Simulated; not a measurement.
# MnO3Ba, r2SCAN: a self-consistent calculation at fixed positions

Program: an electronic-structure code (development build), plane waves with its own PAW datasets. The cell is a known structure type with other elements put in, at an estimated volume. It was generated, and needn't be a real material.

## Input

Lengths are in Å, energies in eV and positions fractional. Keys for the starting density, mixing and convergence are left out.

```yaml
crystal:
  lattice:
    - [3.778019, 0.0, 0.0]
    - [0.0, 3.778019, 0.0]
    - [0.0, 0.0, 3.778019]
  atoms:
    - { symbol: Mn, position: [0.0, 0.0, 0.0], spin: 3.0 }
    - { symbol: O, position: [0.5, 0.0, 0.0] }
    - { symbol: O, position: [0.0, 0.5, 0.0] }
    - { symbol: O, position: [0.0, 0.0, 0.5] }
    - { symbol: Ba, position: [0.5, 0.5, 0.5] }
kpoints:
  mp_grid: { grid: [5, 5, 5], shift: [0.5, 0.5, 0.5] }
magnetization:
  spin_polarized: true
scf:
  occupations: { method: fermi_dirac, width: 0.0209 }
hamiltonian:
  pseudopotentials: { kind: paw }
  xc: r2scan
basis:
  ecutwfc: 500
```

## Result

- Free energy: -11578.3298 eV per cell, -2315.6660 eV per atom (its zero depends on the PAW datasets)
- Energy extrapolated to zero smearing: -11578.3298 eV per cell
- Valence electrons: 43
- k-points at the start of the run: 10
- Spin: collinear
- Total spin moment of the cell: about 3.0 μB

Electrons near each atom are the smooth valence density's integral over a sphere (radii in Å: Mn 1.40, O 0.95, Ba 1.40). The spheres may overlap, only waves up to 11 Å⁻¹ are summed, and the values aren't ionic charges. The spin moments are the program's own, from other spheres that don't overlap.

| Atom | Electrons | Spin moment, μB |
|---|---|---|
| Mn 1 | 15.93 | 2.39 |
| O 2 | 5.80 | 0.08 |
| O 3 | 5.80 | 0.08 |
| O 4 | 5.80 | 0.08 |
| Ba 5 | 7.58 | 0.01 |

Long-wave Fourier components of the smooth valence density, as its integral over the cell times exp(-iG·r), in electrons:

| h k l | d, Å | Re | Im |
|---|---|---|---|
| 0 0 1 | 3.778 | 11.5 | 0.00 |
| 0 1 0 | 3.778 | 11.5 | 0.00 |
| 1 0 0 | 3.778 | 11.5 | 0.00 |
| 0 1 1 | 2.671 | 7.96 | 0.00 |
| 0 1 -1 | 2.671 | 7.96 | 0.00 |
| 1 0 1 | 2.671 | 7.96 | 0.00 |
| 1 0 -1 | 2.671 | 7.96 | 0.00 |
| 1 1 0 | 2.671 | 7.96 | 0.00 |
| 1 -1 0 | 2.671 | 7.96 | 0.00 |
| 1 1 1 | 2.181 | -3.63 | 0.00 |
| 1 1 -1 | 2.181 | -3.63 | 0.00 |
| 1 -1 1 | 2.181 | -3.63 | 0.00 |
| 1 -1 -1 | 2.181 | -3.63 | 0.00 |
| 0 0 2 | 1.889 | 16.0 | 0.00 |

This state isn't known to be the ground state.
